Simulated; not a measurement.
# Co2SMg2, HSE06: a self-consistent calculation at fixed positions

Program: an electronic-structure code (development build), plane waves with its own PAW datasets. The cell is a known structure type with other elements put in, at an estimated volume. It was generated, and needn't be a real material.

## Input

Lengths are in Å, energies in eV and positions fractional. Keys for the starting density, mixing and convergence are left out.

```yaml
crystal:
  lattice:
    - [1.844909, 3.195475, 0.0]
    - [-1.844909, 3.195475, 0.0]
    - [0.0, 0.0, 6.562862]
  atoms:
    - { symbol: Co, position: [0.6667, 0.6666, 0.2793], spin: 3.0 }
    - { symbol: Co, position: [0.3333, 0.3334, 0.7207], spin: 3.0 }
    - { symbol: S, position: [0.0, 0.0, 0.0], spin: 0.0 }
    - { symbol: Mg, position: [0.6667, 0.6666, 0.6287], spin: 0.0 }
    - { symbol: Mg, position: [0.3333, 0.3334, 0.3713], spin: 0.0 }
kpoints:
  mp_grid: { grid: [6, 6, 3], shift: [0, 0, 0] }
magnetization:
  spin_polarized: true
scf:
  occupations: { method: fermi_dirac }
hamiltonian:
  pseudopotentials: { kind: paw }
  xc: hse06
basis:
  ecutwfc: 420
```

## Result

- Free energy: -14993.7654 eV per cell, -2998.7531 eV per atom (its zero depends on the PAW datasets)
- Energy extrapolated to zero smearing: -14993.7389 eV per cell
- Valence electrons: 60
- k-points at the start of the run: 34
- Spin: collinear
- Total spin moment of the cell: about 3.8 μB

Electrons near each atom are the smooth valence density's integral over a sphere (radii in Å: Co 1.39, S 1.32, Mg 1.40). The spheres may overlap, only waves up to 11 Å⁻¹ are summed, and the values aren't ionic charges. The spin moments are the program's own, from other spheres that don't overlap.

| Atom | Electrons | Spin moment, μB |
|---|---|---|
| Co 1 | 16.63 | 1.72 |
| Co 2 | 16.63 | 1.72 |
| S 3 | 5.14 | 0.10 |
| Mg 4 | 9.77 | 0.00 |
| Mg 5 | 9.77 | 0.00 |

Long-wave Fourier components of the smooth valence density, as its integral over the cell times exp(-iG·r), in electrons:

| h k l | d, Å | Re | Im |
|---|---|---|---|
| 0 0 1 | 6.563 | -13.3 | 0.00 |
| 0 0 2 | 3.281 | -21.9 | 0.00 |
| 0 1 0 | 3.196 | -17.4 | 0.00 |
| 1 0 0 | 3.196 | -17.4 | 0.00 |
| 1 1 0 | 3.196 | -17.4 | 0.00 |
| 0 1 1 | 2.873 | 21.8 | 0.00 |
| 0 1 -1 | 2.873 | -2.77 | 0.00 |
| 1 0 1 | 2.873 | 21.8 | 0.00 |
| 1 0 -1 | 2.873 | -2.78 | 0.00 |
| 1 1 1 | 2.873 | -2.78 | 0.00 |
| 1 1 -1 | 2.873 | 21.8 | 0.00 |
| 0 1 2 | 2.289 | 15.5 | 0.00 |
| 0 1 -2 | 2.289 | 7.68 | 0.00 |
| 1 0 2 | 2.289 | 15.4 | 0.00 |

This state isn't known to be the ground state. A hybrid can settle in a wrong state on a partly filled d or f shell, so these values are doubtful.
